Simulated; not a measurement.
# F8Zn2Sr2, a composed functional: a self-consistent calculation at fixed positions

Program: an electronic-structure code (development build), plane waves with its own PAW datasets. The cell is strained, with displaced atoms. It was generated, and needn't be a real material.

## Input

Lengths are in Å, energies in eV and positions fractional. Keys for the starting density, mixing and convergence are left out.

```yaml
crystal:
  lattice:
    - [-0.072277, 5.610179, 0.005984]
    - [5.449495, -0.072277, -0.166024]
    - [2.866229, 2.76255, -6.182101]
  atoms:
    - { symbol: F, position: [0.226658, 0.323784, 0.842217] }
    - { symbol: F, position: [0.069021, 0.186525, 0.336071] }
    - { symbol: F, position: [0.950943, 0.837587, 0.824514] }
    - { symbol: F, position: [0.591298, 0.485685, 0.341733] }
    - { symbol: F, position: [0.548257, 0.954573, 0.644553] }
    - { symbol: F, position: [0.668836, 0.059489, 0.159851] }
    - { symbol: F, position: [0.818897, 0.400448, 0.650271] }
    - { symbol: F, position: [0.149212, 0.771498, 0.180137] }
    - { symbol: Zn, position: [0.02669, 0.997593, 0.992897] }
    - { symbol: Zn, position: [0.74467, 0.260754, 0.510812] }
    - { symbol: Sr, position: [0.502404, 0.489562, 0.009513] }
    - { symbol: Sr, position: [0.255935, 0.765417, 0.497402] }
kpoints:
  mp_grid: { grid: [4, 4, 3], shift: [0.5, 0.0, 0.5] }
magnetization:
  spin_polarized: false
scf:
  occupations: { method: methfessel_paxton, width: 0.0352 }
  lower_state_search: "off"
hamiltonian:
  pseudopotentials: { kind: paw }
  xc: { exchange: r2scan, correlation: pbe }
basis:
  ecutwfc: 500
```

## Result

- Free energy: -20252.9248 eV per cell, -1687.7437 eV per atom (its zero depends on the PAW datasets)
- Energy extrapolated to zero smearing: -20252.9248 eV per cell
- Valence electrons: 100
- k-points at the start of the run: 24
- Spin: not polarised

Electrons near each atom are the smooth valence density's integral over a sphere (radii in Å: F 0.96, Zn 1.40, Sr 1.40). The spheres may overlap, only waves up to 11 Å⁻¹ are summed, and the values aren't ionic charges.

| Atom | Electrons |
|---|---|
| F 1 | 6.83 |
| F 2 | 6.76 |
| F 3 | 6.76 |
| F 4 | 6.78 |
| F 5 | 6.88 |
| F 6 | 6.75 |
| F 7 | 6.87 |
| F 8 | 6.79 |
| Zn 9 | 12.32 |
| Zn 10 | 13.55 |
| Sr 11 | 7.92 |
| Sr 12 | 7.94 |

Long-wave Fourier components of the smooth valence density, as the integral over the cell of the density times exp(-iG·r), in electrons:

| h k l | d, Å | Re | Im |
|---|---|---|---|
| 0 0 1 | 6.094 | -2.10 | -0.27 |
| 1 0 0 | 5.097 | 7.21 | 6.21 |
| 1 0 1 | 5.093 | 6.24 | -8.46 |
| 0 1 1 | 5.082 | 8.71 | 7.54 |
| 0 1 0 | 4.862 | 7.63 | -8.26 |
| 1 -1 0 | 3.957 | -0.71 | -3.62 |
| 1 1 1 | 3.855 | -2.49 | 1.04 |
| 1 -1 -1 | 3.388 | 29.4 | -0.42 |
| 0 1 2 | 3.352 | 6.80 | -12.2 |
| 1 1 2 | 3.321 | 28.7 | -3.67 |
| 1 0 -1 | 3.292 | 11.2 | -14.0 |
| 1 0 2 | 3.289 | 10.8 | 11.9 |
| 1 -1 1 | 3.254 | 29.2 | -1.22 |
| 1 1 0 | 3.199 | 27.5 | -0.18 |

This state isn't known to be the ground state.
